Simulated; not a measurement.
# As5Sr5, PBE: a self-consistent calculation at fixed positions

Program: an electronic-structure code (development build), plane waves with its own PAW datasets. The system is an isolated atom, molecule or cluster in a periodic box.

## Input

Lengths are in Å, energies in eV and positions fractional. Keys for the starting density, mixing and convergence are left out.

```yaml
crystal:
  lattice:
    - [17.051599, 0.0, 0.0]
    - [0.0, 17.051599, 0.0]
    - [0.0, 0.0, 17.051599]
  atoms:
    - { symbol: As, position: [0.5, 0.5, 0.5] }
    - { symbol: As, position: [0.5384836, 0.5, 0.637255871] }
    - { symbol: Sr, position: [0.439135797, 0.377910438, 0.383717293] }
    - { symbol: Sr, position: [0.63826934, 0.377910438, 0.542089452] }
    - { symbol: Sr, position: [0.439135797, 0.622089562, 0.383717293] }
    - { symbol: Sr, position: [0.40021426, 0.377910438, 0.59516642] }
    - { symbol: Sr, position: [0.40021426, 0.622089562, 0.59516642] }
    - { symbol: As, position: [0.37775511, 0.5, 0.270346607] }
    - { symbol: As, position: [0.601710634, 0.377910438, 0.31643252] }
    - { symbol: As, position: [0.278863993, 0.377910438, 0.457024281] }
kpoints:
  mp_grid: { grid: [1, 1, 1], shift: [0.0, 0.0, 0.0] }
magnetization:
  spin_polarized: false
scf:
  occupations: { method: methfessel_paxton, width: 0.0197 }
  lower_state_search: "off"
hamiltonian:
  pseudopotentials: { kind: paw }
  xc: pbe
basis:
  ecutwfc: 420
```

## Result

- Free energy: -41996.4424 eV per cell, -4199.6442 eV per atom (its zero depends on the PAW datasets)
- Energy extrapolated to zero smearing: -41996.4415 eV per cell
- Valence electrons: 125
- k-points at the start of the run: 1
- Spin: not polarised

Electrons near each atom are the smooth valence density's integral over a sphere (radii in Å: As 1.40, Sr 1.40). The spheres may overlap, only waves up to 11 Å⁻¹ are summed, and the values aren't ionic charges.

| Atom | Electrons |
|---|---|
| As 1 | 14.10 |
| As 2 | 13.96 |
| Sr 3 | 8.10 |
| Sr 4 | 7.95 |
| Sr 5 | 8.01 |
| Sr 6 | 8.02 |
| Sr 7 | 7.97 |
| As 8 | 13.73 |
| As 9 | 13.63 |
| As 10 | 13.70 |

Long-wave Fourier components of the smooth valence density, as its integral over the cell times exp(-iG·r), in electrons:

| h k l | d, Å | Re | Im |
|---|---|---|---|
| 0 0 1 | 17.052 | -86.0 | -21.0 |
| 0 1 0 | 17.052 | -101 | -27.5 |
| 1 0 0 | 17.052 | -94.0 | -23.7 |
| 0 1 1 | 12.057 | 57.3 | 36.1 |
| 0 1 -1 | 12.057 | 78.7 | 4.38 |
| 1 0 1 | 12.057 | 54.3 | 29.6 |
| 1 0 -1 | 12.057 | 72.6 | 4.22 |
| 1 1 0 | 12.057 | 78.3 | 32.9 |
| 1 -1 0 | 12.057 | 76.8 | 4.35 |
| 1 1 1 | 9.845 | -32.0 | -31.2 |
| 1 1 -1 | 9.845 | -66.0 | -9.95 |
| 1 -1 1 | 9.845 | -51.5 | -9.80 |
| 1 -1 -1 | 9.845 | -57.7 | 4.42 |
| 0 0 2 | 8.526 | 16.9 | 4.48 |

This state isn't known to be the ground state.
